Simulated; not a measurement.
# Yb2H3Fe, PBE: a self-consistent calculation at fixed positions

Program: an electronic-structure code (development build), plane waves with its own PAW datasets. The cell is a crystal's, with a point defect. It was generated, and needn't be a real material.

## Input

Lengths are in Å, energies in eV and positions fractional. Keys for the starting density, mixing and convergence are left out.

```yaml
crystal:
  lattice:
    - [-2.678281, -0.010663, 2.683891]
    - [2.711551, -0.00839, 2.71716]
    - [0.002273, 5.514973, -0.019053]
  atoms:
    - { symbol: Yb, position: [0.059676, 0.976406, 0.010307] }
    - { symbol: Yb, position: [0.492767, 0.471462, 0.503948] }
    - { symbol: H, position: [0.985999, 0.537282, 0.253692] }
    - { symbol: H, position: [0.495157, 0.994985, 0.711653] }
    - { symbol: H, position: [0.016197, 0.531057, 0.750484] }
    - { symbol: Fe, position: [0.534559, 0.063388, 0.263717] }
kpoints:
  mp_grid: { grid: [5, 5, 3], shift: [0.5, 0.0, 0.5] }
magnetization:
  spin_polarized: false
scf:
  occupations: { method: fermi_dirac }
  lower_state_search: "off"
hamiltonian:
  pseudopotentials: { kind: paw }
  xc: pbe
total_charge: -1
basis:
  ecutwfc: 420
```

## Result

- Free energy: -32102.9705 eV per cell, -5350.4951 eV per atom (its zero depends on the PAW datasets)
- Energy extrapolated to zero smearing: -32102.8346 eV per cell
- Valence electrons: 68
- k-points at the start of the run: 38
- Spin: not polarised

Electrons near each atom are the smooth valence density's integral over a sphere (radii in Å: Yb 1.40, H 0.66, Fe 1.40). The spheres may overlap, only waves up to 11 Å⁻¹ are summed, and the values aren't ionic charges.

| Atom | Electrons |
|---|---|
| Yb 1 | 22.45 |
| Yb 2 | 22.69 |
| H 3 | 0.63 |
| H 4 | 0.65 |
| H 5 | 0.67 |
| Fe 6 | 16.61 |

Long-wave Fourier components of the smooth valence density, as its integral over the cell times exp(-iG·r), in electrons:

| h k l | d, Å | Re | Im |
|---|---|---|---|
| 0 0 1 | 5.515 | -1.52 | -14.4 |
| 0 1 0 | 3.839 | 11.4 | -5.23 |
| 1 0 0 | 3.792 | -13.2 | -4.91 |
| 0 1 -1 | 3.157 | 36.6 | 17.7 |
| 0 1 1 | 3.144 | 27.8 | -5.82 |
| 1 0 -1 | 3.132 | 31.3 | -15.0 |
| 1 0 1 | 3.116 | 35.8 | 3.84 |
| 0 0 2 | 2.757 | 18.3 | -1.19 |
| 1 1 0 | 2.700 | 19.2 | 6.50 |
| 1 -1 0 | 2.695 | 15.9 | -12.0 |
| 1 1 -1 | 2.432 | -4.62 | -13.9 |
| 1 -1 -1 | 2.422 | 1.58 | -13.7 |
| 1 -1 1 | 2.420 | -3.16 | 3.67 |
| 1 1 1 | 2.418 | 6.20 | 0.12 |

This state isn't known to be the ground state.
